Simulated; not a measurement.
# HgIr2Cl2, r2SCAN with spin-orbit coupling: a self-consistent calculation at fixed positions

Program: an electronic-structure code (development build), plane waves with its own PAW datasets. The cell is a known structure type with other elements put in, at an estimated volume. It was generated, and needn't be a real material.

## Input

Lengths are in Å, energies in eV and positions fractional. Keys for the starting density, mixing and convergence are left out.

```yaml
crystal:
  lattice:
    - [4.221041, 4.221041, 0.0]
    - [4.221041, -4.221041, 0.0]
    - [0.0, 0.0, -4.221041]
  atoms:
    - { symbol: Hg, position: [0.0, 0.0, 0.0] }
    - { symbol: Ir, position: [0.25, 0.75, 0.0], spin: 1, spin_axis: [-0.1118, -0.26681, -0.95724] }
    - { symbol: Ir, position: [0.75, 0.25, 0.0], spin: 1, spin_axis: [-0.1118, -0.26681, -0.95724] }
    - { symbol: Cl, position: [0.25, 0.25, 0.5] }
    - { symbol: Cl, position: [0.75, 0.75, 0.5] }
kpoints:
  mp_grid: { grid: [3, 3, 4], shift: [0.0, 0.0, 0.0] }
magnetization:
  noncollinear: true
  spin_orbit: true
scf:
  occupations: { method: fermi_dirac }
hamiltonian:
  pseudopotentials: { kind: paw_fr }
  xc: r2scan
basis:
  ecutwfc: 500
```

## Result

- Free energy: -39804.1696 eV per cell, -7960.8339 eV per atom (its zero depends on the PAW datasets)
- Energy extrapolated to zero smearing: -39804.1504 eV per cell
- Valence electrons: 68
- k-points at the start of the run: 19
- Spin: spinor wavefunctions
- Total spin moment of the cell: about (-0.6, -1.5, -5.3) μB

Electrons near each atom are the smooth valence density's integral over a sphere (radii in Å: Hg 1.40, Ir 1.40, Cl 1.28). The spheres may overlap, only waves up to 11 Å⁻¹ are summed, and the values aren't ionic charges. The spin moments are the program's own, under a smooth weight round each atom that overlaps its neighbours', so an atom can show some of a neighbour's spin and they needn't add up to the total.

| Atom | Electrons | Spin moment (x, y, z), μB |
|---|---|---|
| Hg 1 | 19.70 | -0.04, -0.08, -0.30 |
| Ir 2 | 15.83 | -0.19, -0.46, -1.62 |
| Ir 3 | 15.83 | -0.19, -0.46, -1.62 |
| Cl 4 | 6.10 | -0.02, -0.04, -0.15 |
| Cl 5 | 6.10 | -0.02, -0.04, -0.15 |

Long-wave Fourier components of the smooth valence density, as its integral over the cell times exp(-iG·r), in electrons:

| h k l | d, Å | Re | Im |
|---|---|---|---|
| 0 1 0 | 5.970 | 17.6 | 0.00 |
| 1 0 0 | 5.970 | 17.6 | 0.00 |
| 0 0 1 | 4.221 | 30.6 | 0.00 |
| 1 1 0 | 4.221 | 30.6 | 0.00 |
| 1 -1 0 | 4.221 | 0.26 | 0.00 |
| 0 1 1 | 3.446 | 14.0 | 0.00 |
| 0 1 -1 | 3.446 | 14.0 | 0.00 |
| 1 0 1 | 3.446 | 14.0 | 0.00 |
| 1 0 -1 | 3.446 | 14.0 | 0.00 |
| 0 2 0 | 2.985 | -14.2 | 0.00 |
| 1 1 1 | 2.985 | 39.1 | 0.00 |
| 1 1 -1 | 2.985 | 39.1 | 0.00 |
| 1 -1 1 | 2.985 | -14.3 | 0.00 |
| 1 -1 -1 | 2.985 | -14.3 | 0.00 |

This state isn't known to be the ground state.
